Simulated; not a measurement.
# P2Tl2O8, r2SCAN with spin-orbit coupling: a self-consistent calculation at fixed positions

Program: an electronic-structure code (development build), plane waves with its own PAW datasets. The cell is strained, with displaced atoms. It was generated, and needn't be a real material.

## Input

Lengths are in Å, energies in eV and positions fractional. Keys for the starting density, mixing and convergence are left out.

```yaml
crystal:
  lattice:
    - [2.594683, 3.93069, 0.058717]
    - [2.700643, -4.002058, 0.090134]
    - [-0.195093, 0.027734, -7.051755]
  atoms:
    - { symbol: P, position: [0.34085, 0.646971, 0.750718] }
    - { symbol: P, position: [0.639866, 0.339787, 0.246957] }
    - { symbol: Tl, position: [0.999816, 0.007968, 0.998898] }
    - { symbol: Tl, position: [0.014648, 0.006987, 0.492928] }
    - { symbol: O, position: [0.693636, 0.760421, 0.747871] }
    - { symbol: O, position: [0.317864, 0.23115, 0.260699] }
    - { symbol: O, position: [0.745226, 0.703298, 0.248327] }
    - { symbol: O, position: [0.237626, 0.300603, 0.731547] }
    - { symbol: O, position: [0.22843, 0.742966, 0.937838] }
    - { symbol: O, position: [0.763967, 0.258085, 0.430311] }
    - { symbol: O, position: [0.742741, 0.242794, 0.055868] }
    - { symbol: O, position: [0.266511, 0.754731, 0.576269] }
kpoints:
  mp_grid: { grid: [4, 4, 3], shift: [0.0, 0.0, 0.0] }
magnetization:
  noncollinear: true
  spin_orbit: true
scf:
  occupations: { method: fermi_dirac }
hamiltonian:
  pseudopotentials: { kind: paw_fr }
  xc: r2scan
basis:
  ecutwfc: 500
```

## Result

- Free energy: -28916.0530 eV per cell, -2409.6711 eV per atom (its zero depends on the PAW datasets)
- Energy extrapolated to zero smearing: -28916.0530 eV per cell
- Valence electrons: 84
- k-points at the start of the run: 26
- Spin: spinor wavefunctions, with every site's spin moment under 0.01 μB

Electrons near each atom are the smooth valence density's integral over a sphere (radii in Å: P 1.39, Tl 1.40, O 0.95). The spheres may overlap, only waves up to 11 Å⁻¹ are summed, and the values aren't ionic charges.

| Atom | Electrons |
|---|---|
| P 1 | 10.18 |
| P 2 | 10.01 |
| Tl 3 | 11.45 |
| Tl 4 | 11.41 |
| O 5 | 5.94 |
| O 6 | 6.11 |
| O 7 | 5.84 |
| O 8 | 5.94 |
| O 9 | 5.94 |
| O 10 | 5.96 |
| O 11 | 5.94 |
| O 12 | 6.06 |

Long-wave Fourier components of the smooth valence density, as the integral over the cell of the density times exp(-iG·r), in electrons:

| h k l | d, Å | Re | Im |
|---|---|---|---|
| 0 0 1 | 7.043 | -0.60 | 0.02 |
| 0 1 0 | 4.454 | 13.0 | -0.86 |
| 1 0 0 | 4.347 | 11.6 | -0.75 |
| 1 -1 0 | 3.965 | 13.8 | 0.17 |
| 0 1 -1 | 3.854 | 12.7 | 1.66 |
| 1 0 -1 | 3.770 | -11.7 | 1.01 |
| 0 1 1 | 3.681 | -11.8 | -0.01 |
| 1 0 1 | 3.631 | 12.6 | 2.33 |
| 0 0 2 | 3.522 | 5.40 | 0.07 |
| 1 -1 1 | 3.465 | -12.4 | -0.91 |
| 1 -1 -1 | 3.445 | 10.1 | 0.41 |
| 0 1 -2 | 2.833 | 15.2 | -1.76 |
| 1 0 -2 | 2.794 | 18.8 | -1.83 |
| 0 1 2 | 2.697 | 16.1 | -0.64 |

This state isn't known to be the ground state.
